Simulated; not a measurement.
# BaF8B2, PBE: a self-consistent calculation at fixed positions

Program: an electronic-structure code (development build), plane waves with its own PAW datasets. The cell is strained, with displaced atoms. It was generated, and needn't be a real material.

## Input

Lengths are in Å, energies in eV and positions fractional. Keys for the starting density, mixing and convergence are left out.

```yaml
crystal:
  lattice:
    - [-0.059252, 4.962861, -0.105516]
    - [6.265724, -2.555373, -0.040853]
    - [1.833279, 0.072082, -4.406276]
  atoms:
    - { symbol: Ba, position: [0.990228, 0.99191, 0.003858] }
    - { symbol: F, position: [0.595777, 0.198516, 0.070622] }
    - { symbol: F, position: [0.3946, 0.791292, 0.929667] }
    - { symbol: F, position: [0.765677, 0.537871, 0.156531] }
    - { symbol: F, position: [0.225698, 0.469703, 0.855126] }
    - { symbol: F, position: [0.380469, 0.228774, 0.475213] }
    - { symbol: F, position: [0.160407, 0.764668, 0.530956] }
    - { symbol: F, position: [0.618709, 0.765492, 0.533189] }
    - { symbol: F, position: [0.844251, 0.232349, 0.465158] }
    - { symbol: B, position: [0.64827, 0.307202, 0.289418] }
    - { symbol: B, position: [0.35255, 0.702102, 0.70974] }
kpoints:
  mp_grid: { grid: [4, 3, 4], shift: [0.0, 0.5, 0.0] }
magnetization:
  spin_polarized: false
scf:
  occupations: { method: fermi_dirac }
  lower_state_search: "off"
hamiltonian:
  pseudopotentials: { kind: paw }
  xc: pbe
basis:
  ecutwfc: 420
```

## Result

- Free energy: -12741.1719 eV per cell, -1158.2884 eV per atom (its zero depends on the PAW datasets)
- Energy extrapolated to zero smearing: -12741.1719 eV per cell
- Valence electrons: 72
- k-points at the start of the run: 26
- Spin: not polarised

Electrons near each atom are the smooth valence density's integral over a sphere (radii in Å: Ba 1.40, F 0.96, B 1.15). The spheres may overlap, only waves up to 11 Å⁻¹ are summed, and the values aren't ionic charges.

| Atom | Electrons |
|---|---|
| Ba 1 | 7.31 |
| F 2 | 6.81 |
| F 3 | 6.87 |
| F 4 | 6.91 |
| F 5 | 6.91 |
| F 6 | 6.87 |
| F 7 | 6.86 |
| F 8 | 6.88 |
| F 9 | 6.83 |
| B 10 | 6.31 |
| B 11 | 6.84 |

Long-wave Fourier components of the smooth valence density, as its integral over the cell times exp(-iG·r), in electrons:

| h k l | d, Å | Re | Im |
|---|---|---|---|
| 0 1 0 | 5.718 | -0.74 | 0.84 |
| 1 -1 0 | 4.615 | -7.55 | 0.24 |
| 1 0 0 | 4.486 | -7.32 | -0.05 |
| 0 1 1 | 4.430 | -11.6 | 0.38 |
| 0 0 1 | 4.375 | -1.22 | -0.22 |
| 1 0 1 | 3.492 | 14.3 | -0.27 |
| 1 -1 -1 | 3.386 | 13.4 | 0.77 |
| 1 -2 0 | 3.080 | 8.14 | -0.49 |
| 0 2 1 | 3.004 | 16.5 | -0.28 |
| 1 -1 1 | 2.999 | -15.2 | 0.04 |
| 1 1 0 | 2.967 | 6.75 | 0.33 |
| 1 -2 -1 | 2.965 | -0.22 | -1.82 |
| 1 1 1 | 2.961 | -0.33 | 1.01 |
| 0 1 -1 | 2.953 | 6.49 | 0.37 |

This state isn't known to be the ground state.
